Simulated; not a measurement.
# PGa, PBE with spin-orbit coupling: a self-consistent calculation at fixed positions

Program: an electronic-structure code (development build), plane waves with its own PAW datasets. The cell is a known structure type with other elements put in, then strained and with its atoms displaced. It was generated, and needn't be a real material.

## Input

Lengths are in Å, energies in eV and positions fractional. Keys for the starting density, mixing and convergence are left out.

```yaml
crystal:
  lattice:
    - [0.027476, 2.660641, 2.770711]
    - [2.667307, 0.049481, 2.748706]
    - [2.734292, 2.705621, -0.017504]
  atoms:
    - { symbol: P, position: [0.488374, 0.49862, 0.529516] }
    - { symbol: Ga, position: [0.983641, 0.009138, 0.019117] }
kpoints:
  mp_grid: { grid: [6, 6, 6], shift: [0.5, 0.0, 0.0] }
magnetization:
  noncollinear: true
  spin_orbit: true
scf:
  occupations: { method: fermi_dirac, width: 0.0174 }
hamiltonian:
  pseudopotentials: { kind: paw_fr }
  xc: pbe
basis:
  ecutwfc: 420
```

## Result

- Free energy: -4538.6354 eV per cell, -2269.3177 eV per atom (its zero depends on the PAW datasets)
- Energy extrapolated to zero smearing: -4538.6348 eV per cell
- Valence electrons: 18
- k-points at the start of the run: 108
- Spin: spinor wavefunctions, with every site's spin moment under 0.01 μB

Electrons near each atom are the smooth valence density's integral over a sphere (radii in Å: P 1.39, Ga 1.40). The spheres may overlap, only waves up to 11 Å⁻¹ are summed, and the values aren't ionic charges.

| Atom | Electrons |
|---|---|
| P 1 | 4.30 |
| Ga 2 | 11.83 |

Long-wave Fourier components of the smooth valence density, as its integral over the cell times exp(-iG·r), in electrons:

| h k l | d, Å | Re | Im |
|---|---|---|---|
| 0 0 1 | 3.172 | 7.28 | -0.74 |
| 1 1 1 | 3.146 | 7.30 | -0.49 |
| 1 0 0 | 3.100 | 7.28 | 0.81 |
| 0 1 0 | 3.067 | 7.28 | -0.55 |
| 1 1 0 | 2.768 | 10.0 | 0.51 |
| 0 1 1 | 2.686 | 9.60 | -1.72 |
| 1 0 1 | 2.657 | 9.64 | -0.28 |
| 1 0 -1 | 1.942 | 6.81 | 1.55 |
| 1 1 2 | 1.923 | 6.76 | -1.35 |
| 2 1 1 | 1.919 | 6.89 | 0.18 |
| 0 1 -1 | 1.915 | 6.88 | 0.45 |
| 1 2 1 | 1.914 | 6.84 | -0.90 |
| 1 -1 0 | 1.856 | 6.55 | 1.05 |
| 1 1 -1 | 1.670 | 5.98 | 1.00 |

This state isn't known to be the ground state.
